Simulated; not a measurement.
# CeRbTe2, BLYP with spin-orbit coupling: a self-consistent calculation at fixed positions

Program: an electronic-structure code (development build), plane waves with its own PAW datasets. The cell matches entry 1533762 of the Crystallography Open Database, at 0.993 times its volume per atom.

## Input

Lengths are in Å, energies in eV and positions fractional. Keys for the starting density, mixing and convergence are left out.

```yaml
crystal:
  lattice:
    - [4.640744, 0.0, 0.0]
    - [-2.320372, 4.019005, 0.0]
    - [-2.320372, 1.339668, 8.425258]
  atoms:
    - { symbol: Ce, position: [0.0, 0.0, 0.0] }
    - { symbol: Rb, position: [0.5, 0.5, 0.5] }
    - { symbol: Te, position: [0.26396, 0.73604, 0.79188] }
    - { symbol: Te, position: [0.73604, 0.26396, 0.20812] }
kpoints:
  mp_grid: { grid: [5, 5, 2], shift: [0.0, 0.0, 0.5] }
magnetization:
  noncollinear: true
  spin_orbit: true
scf:
  occupations: { method: gaussian, width: 0.0685 }
hamiltonian:
  pseudopotentials: { kind: paw_fr }
  xc: blyp
basis:
  ecutwfc: 420
```

## Result

- Free energy: -23886.5459 eV per cell, -5971.6365 eV per atom (its zero depends on the PAW datasets)
- Energy extrapolated to zero smearing: -23886.5160 eV per cell
- Valence electrons: 53
- k-points at the start of the run: 15
- Spin: spinor wavefunctions, with every site's spin moment under 0.01 μB

Electrons near each atom are the smooth valence density's integral over a sphere (radii in Å: Ce 1.40, Rb 1.40, Te 1.40). The spheres may overlap, only waves up to 11 Å⁻¹ are summed, and the values aren't ionic charges.

| Atom | Electrons |
|---|---|
| Ce 1 | 9.27 |
| Rb 2 | 7.46 |
| Te 3 | 14.26 |
| Te 4 | 14.26 |

Long-wave Fourier components of the smooth valence density, as its integral over the cell times exp(-iG·r), in electrons:

| h k l | d, Å | Re | Im |
|---|---|---|---|
| 0 0 1 | 8.425 | 10.2 | 0.00 |
| 0 0 2 | 4.213 | -8.05 | 0.00 |
| 0 1 0 | 3.969 | -1.00 | 0.00 |
| 1 0 0 | 3.969 | -1.00 | 0.00 |
| 1 -1 -1 | 3.969 | -1.00 | 0.00 |
| 1 0 -1 | 3.830 | -10.7 | 0.00 |
| 1 -1 0 | 3.830 | -10.7 | 0.00 |
| 0 1 1 | 3.830 | -10.7 | 0.00 |
| 0 1 -1 | 3.391 | 30.0 | 0.00 |
| 1 0 1 | 3.391 | 30.0 | 0.00 |
| 1 -1 -2 | 3.391 | 30.0 | 0.00 |
| 1 -1 1 | 3.146 | -7.82 | 0.00 |
| 0 1 2 | 3.146 | -7.82 | 0.00 |
| 1 0 -2 | 3.146 | -7.82 | 0.00 |

A later search on this cell and these settings reached a state 51 meV per atom lower, so the state above isn't the ground state. An open f shell has many self-consistent states, and a run often ends in a higher one.
